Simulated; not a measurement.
# Re8Lu4, a composed functional: a self-consistent calculation at fixed positions

Program: an electronic-structure code (development build), plane waves with its own PAW datasets. The cell is a known structure type with other elements put in, at an estimated volume. It was generated, and needn't be a real material.

## Input

Lengths are in Å, energies in eV and positions fractional. Keys for the starting density, mixing and convergence are left out.

```yaml
crystal:
  lattice:
    - [5.36903081, 0.0, 0.0]
    - [-2.68451491, 4.64971674, 0.0]
    - [0.0, 0.0, 8.75179535]
  atoms:
    - { symbol: Re, position: [0.0, 0.0, 0.0] }
    - { symbol: Re, position: [0.0, 0.0, 0.5] }
    - { symbol: Lu, position: [0.3333, 0.6667, 0.063] }
    - { symbol: Lu, position: [0.6666, 0.3333, 0.563] }
    - { symbol: Lu, position: [0.3333, 0.6667, 0.437] }
    - { symbol: Lu, position: [0.6667, 0.3334, 0.937] }
    - { symbol: Re, position: [0.833, 0.666, 0.25] }
    - { symbol: Re, position: [0.167, 0.833, 0.75] }
    - { symbol: Re, position: [0.334, 0.167, 0.25] }
    - { symbol: Re, position: [0.167, 0.334, 0.75] }
    - { symbol: Re, position: [0.833, 0.167, 0.25] }
    - { symbol: Re, position: [0.666, 0.833, 0.75] }
kpoints:
  mp_grid: { grid: [4, 4, 2], shift: [0.0, 0.0, 0.0] }
magnetization:
  spin_polarized: false
scf:
  occupations: { method: fermi_dirac, width: 0.048 }
  lower_state_search: "off"
hamiltonian:
  pseudopotentials: { kind: paw }
  xc: { exchange: { slater: 0.62, b88: 0.38 }, correlation: lyp }
basis:
  ecutwfc: 420
```

## Result

- Free energy: -143370.9459 eV per cell, -11947.5788 eV per atom (its zero depends on the PAW datasets)
- Energy extrapolated to zero smearing: -143370.8909 eV per cell
- Valence electrons: 220
- k-points at the start of the run: 14
- Spin: not polarised

Electrons near each atom are the smooth valence density's integral over a sphere (radii in Å: Re 1.40, Lu 1.40). The spheres may overlap, only waves up to 11 Å⁻¹ are summed, and the values aren't ionic charges.

| Atom | Electrons |
|---|---|
| Re 1 | 13.83 |
| Re 2 | 13.83 |
| Lu 3 | 23.03 |
| Lu 4 | 23.03 |
| Lu 5 | 23.03 |
| Lu 6 | 23.03 |
| Re 7 | 13.83 |
| Re 8 | 13.83 |
| Re 9 | 13.83 |
| Re 10 | 13.83 |
| Re 11 | 13.83 |
| Re 12 | 13.83 |

Long-wave Fourier components of the smooth valence density, as its integral over the cell times exp(-iG·r), in electrons:

| h k l | d, Å | Re | Im |
|---|---|---|---|
| 1 0 0 | 4.650 | -7.51 | -0.01 |
| 0 1 0 | 4.650 | -7.51 | 0.01 |
| 1 -1 0 | 4.650 | -7.53 | -0.01 |
| 0 0 2 | 4.376 | 13.1 | 0.00 |
| 1 0 1 | 4.106 | -8.09 | 0.00 |
| 1 0 -1 | 4.106 | 8.10 | 0.01 |
| 0 1 1 | 4.106 | 8.09 | 0.00 |
| 0 1 -1 | 4.106 | -8.10 | 0.01 |
| 1 -1 1 | 4.106 | 8.10 | 0.01 |
| 1 -1 -1 | 4.106 | -8.10 | -0.01 |
| 1 0 2 | 3.187 | -16.1 | 0.00 |
| 1 0 -2 | 3.187 | -16.1 | -0.01 |
| 0 1 2 | 3.187 | -16.1 | 0.00 |
| 0 1 -2 | 3.187 | -16.1 | 0.01 |

This state isn't known to be the ground state.
